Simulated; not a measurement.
# S4Al2As2, PBE: a self-consistent calculation at fixed positions

Program: an electronic-structure code (development build), plane waves with its own PAW datasets. The cell is a known structure type with other elements put in, at an estimated volume. It was generated, and needn't be a real material.

## Input

Lengths are in Å, energies in eV and positions fractional. Keys for the starting density, mixing and convergence are left out.

```yaml
crystal:
  lattice:
    - [0.0, 5.565011, 0.0]
    - [5.565011, 0.0, 0.0]
    - [2.782505, 2.782505, -5.458152]
  atoms:
    - { symbol: S, position: [0.375, 0.395, 0.75] }
    - { symbol: S, position: [0.605, 0.125, 0.25] }
    - { symbol: S, position: [0.875, 0.855, 0.75] }
    - { symbol: S, position: [0.145, 0.625, 0.25] }
    - { symbol: Al, position: [0.5, 0.5, 0.0] }
    - { symbol: Al, position: [0.25, 0.75, 0.5] }
    - { symbol: As, position: [0.0, 0.0, 0.0] }
    - { symbol: As, position: [0.75, 0.25, 0.5] }
kpoints:
  mp_grid: { grid: [4, 4, 4], shift: [0.0, 0.0, 0.0] }
magnetization:
  spin_polarized: false
scf:
  occupations: { method: methfessel_paxton, width: 0.244 }
  lower_state_search: "off"
hamiltonian:
  pseudopotentials: { kind: paw }
  xc: pbe
basis:
  ecutwfc: 420
```

## Result

- Free energy: -14394.7467 eV per cell, -1799.3433 eV per atom (its zero depends on the PAW datasets)
- Energy extrapolated to zero smearing: -14394.7518 eV per cell
- Valence electrons: 60
- k-points at the start of the run: 13
- Spin: not polarised

Electrons near each atom are the smooth valence density's integral over a sphere (radii in Å: S 1.32, Al 1.40, As 1.40). The spheres may overlap, only waves up to 11 Å⁻¹ are summed, and the values aren't ionic charges.

| Atom | Electrons |
|---|---|
| S 1 | 5.44 |
| S 2 | 5.44 |
| S 3 | 5.44 |
| S 4 | 5.44 |
| Al 5 | 2.26 |
| Al 6 | 2.26 |
| As 7 | 13.94 |
| As 8 | 13.94 |

Long-wave Fourier components of the smooth valence density, as its integral over the cell times exp(-iG·r), in electrons:

| h k l | d, Å | Re | Im |
|---|---|---|---|
| 0 1 0 | 4.958 | 10.3 | -10.3 |
| 0 1 1 | 4.958 | 10.3 | 10.3 |
| 1 0 0 | 4.958 | 10.3 | 10.3 |
| 1 0 1 | 4.958 | 10.3 | -10.3 |
| 1 -1 1 | 3.192 | 21.9 | 11.4 |
| 1 1 0 | 3.192 | 21.9 | 11.4 |
| 1 -1 -1 | 3.192 | 21.9 | -11.4 |
| 1 1 2 | 3.192 | 21.9 | -11.4 |
| 0 1 -1 | 3.046 | 10.1 | 10.1 |
| 1 0 2 | 3.046 | 10.1 | 10.1 |
| 1 0 -1 | 3.046 | 10.1 | -10.1 |
| 0 1 2 | 3.046 | 10.1 | -10.1 |
| 0 2 1 | 2.783 | 10.7 | 0.00 |
| 2 0 1 | 2.783 | 10.7 | 0.00 |

This state isn't known to be the ground state.
